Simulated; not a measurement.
# Sr4Li4Sb4, r2SCAN: a self-consistent calculation at fixed positions

Program: an electronic-structure code (development build), plane waves with its own PAW datasets. The cell is a known structure type with other elements put in, at an estimated volume, with no exact symmetry. It was generated, and needn't be a real material.

## Input

Lengths are in Å, energies in eV and positions fractional. Keys for the starting density, mixing and convergence are left out.

```yaml
crystal:
  lattice:
    - [7.92409282, 0.03545892, 0.01665363]
    - [0.0212323, 4.85557152, -0.11649728]
    - [0.01750468, -0.20450427, 8.22804126]
  atoms:
    - { symbol: Sr, position: [0.007352, 0.235073, 0.283859] }
    - { symbol: Sr, position: [0.493441, 0.752817, 0.784821] }
    - { symbol: Sr, position: [0.502082, 0.256991, 0.206239] }
    - { symbol: Sr, position: [0.002059, 0.751937, 0.708867] }
    - { symbol: Li, position: [0.33819, 0.742528, 0.424337] }
    - { symbol: Li, position: [0.161928, 0.250321, 0.919102] }
    - { symbol: Li, position: [0.841633, 0.752005, 0.076235] }
    - { symbol: Li, position: [0.670747, 0.245638, 0.574144] }
    - { symbol: Sb, position: [0.27368, 0.250605, 0.600477] }
    - { symbol: Sb, position: [0.221154, 0.768151, 0.086087] }
    - { symbol: Sb, position: [0.780991, 0.25216, 0.900444] }
    - { symbol: Sb, position: [0.717849, 0.751221, 0.402997] }
kpoints:
  mp_grid: { grid: [3, 4, 3], shift: [0.0, 0.5, 0.5] }
magnetization:
  spin_polarized: false
scf:
  occupations: { method: methfessel_paxton, width: 0.0108 }
  lower_state_search: "off"
hamiltonian:
  pseudopotentials: { kind: paw }
  xc: r2scan
basis:
  ecutwfc: 500
```

## Result

- Free energy: -41050.8894 eV per cell, -3420.9074 eV per atom (its zero depends on the PAW datasets)
- Energy extrapolated to zero smearing: -41050.8894 eV per cell
- Valence electrons: 112
- k-points at the start of the run: 18
- Spin: not polarised

Electrons near each atom are the smooth valence density's integral over a sphere (radii in Å: Sr 1.40, Li 1.40, Sb 1.40). The spheres may overlap, only waves up to 11 Å⁻¹ are summed, and the values aren't ionic charges.

| Atom | Electrons |
|---|---|
| Sr 1 | 8.03 |
| Sr 2 | 8.03 |
| Sr 3 | 8.02 |
| Sr 4 | 8.03 |
| Li 5 | 2.65 |
| Li 6 | 2.72 |
| Li 7 | 2.67 |
| Li 8 | 2.68 |
| Sb 9 | 13.28 |
| Sb 10 | 13.28 |
| Sb 11 | 13.26 |
| Sb 12 | 13.26 |

Long-wave Fourier components of the smooth valence density, as the integral over the cell of the density times exp(-iG·r), in electrons:

| h k l | d, Å | Re | Im |
|---|---|---|---|
| 0 0 1 | 8.221 | 0.71 | 1.32 |
| 1 0 0 | 7.924 | 0.53 | -0.85 |
| 1 0 1 | 5.718 | 5.98 | -0.16 |
| 1 0 -1 | 5.692 | 3.93 | -1.22 |
| 0 1 0 | 4.851 | 1.81 | -0.04 |
| 0 1 -1 | 4.270 | -4.34 | 0.65 |
| 1 1 0 | 4.154 | 1.16 | -1.95 |
| 1 -1 0 | 4.121 | 0.97 | -0.37 |
| 0 0 2 | 4.110 | -1.11 | -0.45 |
| 0 1 1 | 4.091 | 6.01 | -1.15 |
| 2 0 0 | 3.962 | -20.8 | -1.05 |
| 1 1 -1 | 3.768 | 28.7 | -0.69 |
| 1 -1 1 | 3.750 | -28.7 | -3.87 |
| 1 0 2 | 3.655 | -32.0 | -0.86 |

This state isn't known to be the ground state.
